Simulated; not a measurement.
# Ce12Ru4, a composed functional: a self-consistent calculation at fixed positions

Program: an electronic-structure code (development build), plane waves with its own PAW datasets. The cell matches entry 1527906 of the Crystallography Open Database, at 0.977 times its volume per atom.

## Input

Lengths are in Å, energies in eV and positions fractional. Keys for the starting density, mixing and convergence are left out.

```yaml
crystal:
  lattice:
    - [7.18522713, 0.0, 0.0]
    - [0.0, 9.78568009, 0.0]
    - [0.0, 0.0, 6.36867895]
  atoms:
    - { symbol: Ce, position: [0.1728, 0.0651, 0.6683] }
    - { symbol: Ce, position: [0.3272, 0.9349, 0.1683] }
    - { symbol: Ce, position: [0.6728, 0.4349, 0.8317] }
    - { symbol: Ce, position: [0.8272, 0.5651, 0.3317] }
    - { symbol: Ce, position: [0.8272, 0.9349, 0.3317] }
    - { symbol: Ce, position: [0.6728, 0.0651, 0.8317] }
    - { symbol: Ce, position: [0.3272, 0.5651, 0.1683] }
    - { symbol: Ce, position: [0.1728, 0.4349, 0.6683] }
    - { symbol: Ce, position: [0.0468, 0.25, 0.148] }
    - { symbol: Ce, position: [0.4532, 0.75, 0.648] }
    - { symbol: Ce, position: [0.5468, 0.25, 0.352] }
    - { symbol: Ce, position: [0.9532, 0.75, 0.852] }
    - { symbol: Ru, position: [0.3696, 0.25, 0.9668] }
    - { symbol: Ru, position: [0.1304, 0.75, 0.4668] }
    - { symbol: Ru, position: [0.8696, 0.25, 0.5332] }
    - { symbol: Ru, position: [0.6304, 0.75, 0.0332] }
kpoints:
  mp_grid: { grid: [3, 2, 3], shift: [0.5, 0.5, 0.0] }
magnetization:
  spin_polarized: false
scf:
  occupations: { method: methfessel_paxton, width: 0.0261 }
  lower_state_search: "off"
hamiltonian:
  pseudopotentials: { kind: paw }
  xc:
    exchange: { pbe: { weight: 1.0, kappa: 1.291, mu: 0.2024 } }
    correlation: pbe
basis:
  ecutwfc: 420
```

## Result

- Free energy: -102259.1433 eV per cell, -6391.1965 eV per atom (its zero depends on the PAW datasets)
- Energy extrapolated to zero smearing: -102259.1440 eV per cell
- Valence electrons: 208
- k-points at the start of the run: 4
- Spin: not polarised

Electrons near each atom are the smooth valence density's integral over a sphere (radii in Å: Ce 1.40, Ru 1.40). The spheres may overlap, only waves up to 11 Å⁻¹ are summed, and the values aren't ionic charges.

| Atom | Electrons |
|---|---|
| Ce 1 | 9.39 |
| Ce 2 | 9.39 |
| Ce 3 | 9.39 |
| Ce 4 | 9.39 |
| Ce 5 | 9.39 |
| Ce 6 | 9.39 |
| Ce 7 | 9.39 |
| Ce 8 | 9.39 |
| Ce 9 | 9.51 |
| Ce 10 | 9.51 |
| Ce 11 | 9.51 |
| Ce 12 | 9.51 |
| Ru 13 | 15.29 |
| Ru 14 | 15.29 |
| Ru 15 | 15.29 |
| Ru 16 | 15.29 |

Long-wave Fourier components of the smooth valence density, as its integral over the cell times exp(-iG·r), in electrons:

| h k l | d, Å | Re | Im |
|---|---|---|---|
| 0 1 1 | 5.338 | 7.40 | 0.00 |
| 0 1 -1 | 5.338 | -7.40 | 0.00 |
| 0 2 0 | 4.893 | -40.8 | 0.00 |
| 1 0 1 | 4.766 | -31.3 | 0.00 |
| 1 0 -1 | 4.766 | -31.3 | 0.00 |
| 1 1 1 | 4.285 | -30.7 | 0.00 |
| 1 1 -1 | 4.285 | -30.7 | 0.00 |
| 1 -1 1 | 4.285 | 30.7 | 0.00 |
| 1 -1 -1 | 4.285 | 30.7 | 0.00 |
| 2 0 0 | 3.593 | -10.1 | 0.00 |
| 1 2 1 | 3.414 | 9.21 | 0.00 |
| 1 2 -1 | 3.414 | 9.21 | 0.00 |
| 1 -2 1 | 3.414 | 9.21 | 0.00 |
| 1 -2 -1 | 3.414 | 9.21 | 0.00 |

This state isn't known to be the ground state.
